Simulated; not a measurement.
# Fe4B2, a composed functional: a self-consistent calculation at fixed positions

Program: an electronic-structure code (development build), plane waves with its own PAW datasets. The cell matches entry 1010474 of the Crystallography Open Database, at 1.032 times its volume per atom.

## Input

Lengths are in Å, energies in eV and positions fractional. Keys for the starting density, mixing and convergence are left out.

```yaml
crystal:
  lattice:
    - [-2.57641, 2.57641, 2.142377]
    - [2.57641, -2.57641, 2.142377]
    - [2.57641, 2.57641, -2.142377]
  atoms:
    - { symbol: Fe, position: [0.417, 0.417, 0.334], spin: 4.0 }
    - { symbol: Fe, position: [0.583, 0.917, 0.0], spin: 4.0 }
    - { symbol: Fe, position: [0.083, 0.083, 0.666], spin: 4.0 }
    - { symbol: Fe, position: [0.917, 0.583, 0.0], spin: 4.0 }
    - { symbol: B, position: [0.0, 0.5, 0.5] }
    - { symbol: B, position: [0.5, 0.0, 0.5] }
kpoints:
  mp_grid: { grid: [3, 3, 3], shift: [0, 0, 0] }
magnetization:
  spin_polarized: true
scf:
  occupations: { method: fermi_dirac, width: 0.0129 }
hamiltonian:
  pseudopotentials: { kind: paw }
  xc: { exchange: pbe, correlation: pbe, exx: { coeff: 0.229 } }
basis:
  ecutwfc: 420
```

## Result

The hybrid ran on the mesh above. Its free energy and density were then corrected to a 6×6×5 mesh, by adding the change that a PBE run showed between the two meshes.

- Free energy: -18230.2229 eV per cell, -3038.3705 eV per atom (its zero depends on the PAW datasets)
- Valence electrons: 70
- Spin: collinear
- Total spin moment of the cell: about 10.0 μB

Electrons near each atom are the smooth valence density's integral over a sphere (radii in Å: Fe 1.40, B 1.15). The spheres may overlap, only waves up to 11 Å⁻¹ are summed, and the values aren't ionic charges. The spin moments are the program's own, from other spheres that don't overlap.

| Atom | Electrons | Spin moment, μB |
|---|---|---|
| Fe 1 | 16.19 | 2.68 |
| Fe 2 | 16.19 | 2.68 |
| Fe 3 | 16.19 | 2.68 |
| Fe 4 | 16.19 | 2.68 |
| B 5 | 3.08 | -0.28 |
| B 6 | 3.08 | -0.28 |

Long-wave Fourier components of the smooth valence density, as its integral over the cell times exp(-iG·r), in electrons:

| h k l | d, Å | Re | Im |
|---|---|---|---|
| 0 0 1 | 3.644 | 9.05 | 0.00 |
| 1 -1 0 | 3.644 | 9.05 | 0.00 |
| 1 -1 1 | 2.576 | -18.8 | 0.00 |
| 1 -1 -1 | 2.576 | -18.8 | 0.00 |
| 1 1 -1 | 2.142 | -34.3 | 0.00 |
| 0 1 1 | 2.030 | 0.00 | 25.3 |
| 0 1 -2 | 2.030 | 0.00 | 25.3 |
| 1 0 1 | 2.030 | 0.00 | 25.3 |
| 1 0 -2 | 2.030 | 0.00 | 25.3 |
| 1 -2 0 | 2.030 | 0.00 | 25.3 |
| 1 -2 1 | 2.030 | 0.00 | 25.3 |
| 2 -1 0 | 2.030 | 0.00 | -25.3 |
| 2 -1 -1 | 2.030 | 0.00 | -25.3 |
| 0 2 -1 | 1.847 | -8.29 | 0.00 |

This state isn't known to be the ground state.
